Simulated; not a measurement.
# TbO4BrBi2, PBE +U: a self-consistent calculation at fixed positions

Program: an electronic-structure code (development build), plane waves with its own PAW datasets. The cell matches entry 1526518 of the Crystallography Open Database, at 1.008 times its volume per atom.

## Input

Lengths are in Å, energies in eV and positions fractional. Keys for the starting density, mixing and convergence are left out.

```yaml
crystal:
  lattice:
    - [3.89289576, 0.0, 0.0]
    - [0.0, 3.89289576, 0.0]
    - [0.0, 0.0, 9.18729816]
  atoms:
    - { symbol: Tb, position: [0.0, 0.0, 0.0] }
    - { symbol: O, position: [0.5, 0.0, 0.846] }
    - { symbol: O, position: [0.0, 0.5, 0.846] }
    - { symbol: O, position: [0.5, 0.0, 0.154] }
    - { symbol: O, position: [0.0, 0.5, 0.154] }
    - { symbol: Br, position: [0.0, 0.0, 0.5] }
    - { symbol: Bi, position: [0.5, 0.5, 0.7271] }
    - { symbol: Bi, position: [0.5, 0.5, 0.2729] }
kpoints:
  mp_grid: { grid: [5, 5, 2], shift: [0.0, 0.0, 0.5] }
magnetization:
  spin_polarized: true
scf:
  occupations: { method: fermi_dirac }
hamiltonian:
  pseudopotentials: { kind: paw }
  xc: pbe
  hubbard: { projectors: atomic, sites: [{ species: Tb, l: f, u_eff: 4.32 }] }
basis:
  ecutwfc: 420
```

## Result

- Free energy: -39795.0049 eV per cell, -4974.3756 eV per atom (its zero depends on the PAW datasets)
- Energy extrapolated to zero smearing: -39795.0049 eV per cell
- Valence electrons: 80
- k-points at the start of the run: 6
- Spin: collinear
- Total spin moment of the cell: about 6.0 μB

Electrons near each atom are the smooth valence density's integral over a sphere (radii in Å: Tb 1.40, O 0.95, Br 1.40, Bi 1.40). The spheres may overlap, only waves up to 11 Å⁻¹ are summed, and the values aren't ionic charges. The spin moments are the program's own, from other spheres that don't overlap.

| Atom | Electrons | Spin moment, μB |
|---|---|---|
| Tb 1 | 16.72 | 5.92 |
| O 2 | 5.70 | -0.01 |
| O 3 | 5.70 | -0.01 |
| O 4 | 5.70 | -0.01 |
| O 5 | 5.70 | -0.01 |
| Br 6 | 6.08 | 0.00 |
| Bi 7 | 12.74 | 0.00 |
| Bi 8 | 12.74 | 0.00 |

Eigenvalues of the Hubbard occupation matrices (spin up; spin down):

- Tb 1 4f: 1.00 1.00 1.00 1.00 1.00 1.00 1.00; 0.01 0.01 0.01 0.01 0.01 0.04 1.00

Long-wave Fourier components of the smooth valence density, as its integral over the cell times exp(-iG·r), in electrons:

| h k l | d, Å | Re | Im |
|---|---|---|---|
| 0 0 1 | 9.187 | 20.6 | 0.00 |
| 0 0 2 | 4.594 | -8.96 | 0.00 |
| 0 1 0 | 3.893 | -1.69 | 0.00 |
| 1 0 0 | 3.893 | -1.69 | 0.00 |
| 0 1 1 | 3.584 | 12.0 | 0.00 |
| 0 1 -1 | 3.584 | 12.0 | 0.00 |
| 1 0 1 | 3.584 | 12.0 | 0.00 |
| 1 0 -1 | 3.584 | 12.0 | 0.00 |
| 0 0 3 | 3.062 | -2.40 | 0.00 |
| 0 1 2 | 2.970 | 29.1 | 0.00 |
| 0 1 -2 | 2.970 | 29.1 | 0.00 |
| 1 0 2 | 2.970 | 29.1 | 0.00 |
| 1 0 -2 | 2.970 | 29.1 | 0.00 |
| 1 1 0 | 2.753 | 10.3 | 0.00 |

This state isn't known to be the ground state. An open f shell has many self-consistent states, and a run often ends in a higher one.
